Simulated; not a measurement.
# ZnCa2N2, PBEsol: a self-consistent calculation at fixed positions

Program: an electronic-structure code (development build), plane waves with its own PAW datasets. The cell is strained, with displaced atoms. It was generated, and needn't be a real material.

## Input

Lengths are in Å, energies in eV and positions fractional. Keys for the starting density, mixing and convergence are left out.

```yaml
crystal:
  lattice:
    - [-0.017448, 3.588476, 0.009592]
    - [3.623162, -0.017448, 0.022367]
    - [1.763353, 1.768573, -6.262765]
  atoms:
    - { symbol: Zn, position: [0.062146, 0.004443, 0.984411] }
    - { symbol: Ca, position: [0.278437, 0.338084, 0.319741] }
    - { symbol: Ca, position: [0.69855, 0.662847, 0.658832] }
    - { symbol: "N", position: [0.187161, 0.1093, 0.691056] }
    - { symbol: "N", position: [0.791499, 0.883359, 0.287999] }
kpoints:
  mp_grid: { grid: [5, 5, 3], shift: [0.5, 0.0, 0.5] }
magnetization:
  spin_polarized: false
scf:
  occupations: { method: gaussian, width: 0.0289 }
  lower_state_search: "off"
hamiltonian:
  pseudopotentials: { kind: paw }
  xc: pbesol
basis:
  ecutwfc: 420
```

## Result

- Free energy: -7628.8101 eV per cell, -1525.7620 eV per atom (its zero depends on the PAW datasets)
- Energy extrapolated to zero smearing: -7628.8101 eV per cell
- Valence electrons: 42
- k-points at the start of the run: 38
- Spin: not polarised

Electrons near each atom are the smooth valence density's integral over a sphere (radii in Å: Zn 1.40, Ca 1.40, N 1.02). The spheres may overlap, only waves up to 11 Å⁻¹ are summed, and the values aren't ionic charges.

| Atom | Electrons |
|---|---|
| Zn 1 | 11.75 |
| Ca 2 | 8.62 |
| Ca 3 | 8.63 |
| N 4 | 4.77 |
| N 5 | 4.71 |

Long-wave Fourier components of the smooth valence density, as the integral over the cell of the density times exp(-iG·r), in electrons:

| h k l | d, Å | Re | Im |
|---|---|---|---|
| 0 0 1 | 6.278 | -0.29 | 0.30 |
| 0 1 0 | 3.493 | 8.42 | -0.10 |
| 0 1 1 | 3.469 | 5.90 | 0.52 |
| 1 0 0 | 3.455 | 7.74 | -3.48 |
| 1 0 1 | 3.445 | 5.84 | -3.04 |
| 0 0 2 | 3.139 | -3.89 | 0.02 |
| 0 1 -1 | 2.756 | 13.0 | -1.51 |
| 1 0 -1 | 2.732 | 10.8 | -3.70 |
| 0 1 2 | 2.722 | 11.9 | 1.72 |
| 1 0 2 | 2.717 | 12.4 | -0.49 |
| 1 -1 0 | 2.562 | 21.4 | -1.81 |
| 1 1 1 | 2.537 | 22.1 | -0.24 |
| 1 -1 1 | 2.376 | 6.28 | -2.01 |
| 1 -1 -1 | 2.368 | -3.99 | -3.18 |

This state isn't known to be the ground state.
